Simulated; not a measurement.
# O6Tl6Bi, PBE: a self-consistent calculation at fixed positions

Program: an electronic-structure code (development build), plane waves with its own PAW datasets. The cell is a known structure type with other elements put in, then strained and with its atoms displaced. It was generated, and needn't be a real material.

## Input

Lengths are in Å, energies in eV and positions fractional. Keys for the starting density, mixing and convergence are left out.

```yaml
crystal:
  lattice:
    - [4.717341, 2.769587, 3.287487]
    - [-4.800961, 2.942962, 3.26218]
    - [0.108338, -5.513961, 3.098762]
  atoms:
    - { symbol: O, position: [0.310936, 0.945854, 0.098095] }
    - { symbol: O, position: [0.099187, 0.276288, 0.965128] }
    - { symbol: O, position: [0.974291, 0.122264, 0.299266] }
    - { symbol: O, position: [0.704806, 0.071043, 0.861316] }
    - { symbol: O, position: [0.892404, 0.704571, 0.038906] }
    - { symbol: O, position: [0.047883, 0.874129, 0.730971] }
    - { symbol: Tl, position: [0.13749, 0.285722, 0.600023] }
    - { symbol: Tl, position: [0.553795, 0.143049, 0.288529] }
    - { symbol: Tl, position: [0.275625, 0.574616, 0.139518] }
    - { symbol: Tl, position: [0.856213, 0.707518, 0.428653] }
    - { symbol: Tl, position: [0.403187, 0.848721, 0.69473] }
    - { symbol: Tl, position: [0.719947, 0.441729, 0.810494] }
    - { symbol: Bi, position: [0.019899, 0.963392, 0.026814] }
kpoints:
  mp_grid: { grid: [3, 3, 3], shift: [0.5, 0.0, 0.5] }
magnetization:
  spin_polarized: false
scf:
  occupations: { method: fermi_dirac }
  lower_state_search: "off"
hamiltonian:
  pseudopotentials: { kind: paw }
  xc: pbe
basis:
  ecutwfc: 420
```

## Result

- Free energy: -84453.7382 eV per cell, -6496.4414 eV per atom (its zero depends on the PAW datasets)
- Energy extrapolated to zero smearing: -84453.6518 eV per cell
- Valence electrons: 129
- k-points at the start of the run: 14
- Spin: not polarised

Electrons near each atom are the smooth valence density's integral over a sphere (radii in Å: O 0.95, Tl 1.40, Bi 1.40). The spheres may overlap, only waves up to 11 Å⁻¹ are summed, and the values aren't ionic charges.

| Atom | Electrons |
|---|---|
| O 1 | 5.83 |
| O 2 | 5.60 |
| O 3 | 5.71 |
| O 4 | 5.48 |
| O 5 | 5.83 |
| O 6 | 5.76 |
| Tl 7 | 11.29 |
| Tl 8 | 11.31 |
| Tl 9 | 11.25 |
| Tl 10 | 11.25 |
| Tl 11 | 11.22 |
| Tl 12 | 11.24 |
| Bi 13 | 14.11 |

Long-wave Fourier components of the smooth valence density, as its integral over the cell times exp(-iG·r), in electrons:

| h k l | d, Å | Re | Im |
|---|---|---|---|
| 0 1 0 | 6.383 | 16.0 | 3.40 |
| 1 0 0 | 6.302 | 19.5 | -4.21 |
| 0 0 1 | 6.190 | 15.1 | 2.22 |
| 0 1 -1 | 4.887 | 6.17 | 6.10 |
| 1 -1 0 | 4.757 | 2.89 | -6.63 |
| 1 0 -1 | 4.735 | 10.6 | -4.54 |
| 1 1 0 | 4.254 | 2.53 | -1.75 |
| 1 0 1 | 4.154 | 3.46 | -3.97 |
| 0 1 1 | 4.102 | 5.08 | -0.33 |
| 1 1 -1 | 3.895 | -2.22 | 1.19 |
| 1 -1 1 | 3.829 | 0.96 | -3.75 |
| 1 -1 -1 | 3.717 | -0.13 | -0.06 |
| 1 1 1 | 3.214 | 33.7 | 3.95 |
| 0 2 0 | 3.191 | -1.61 | 0.15 |

This state isn't known to be the ground state.
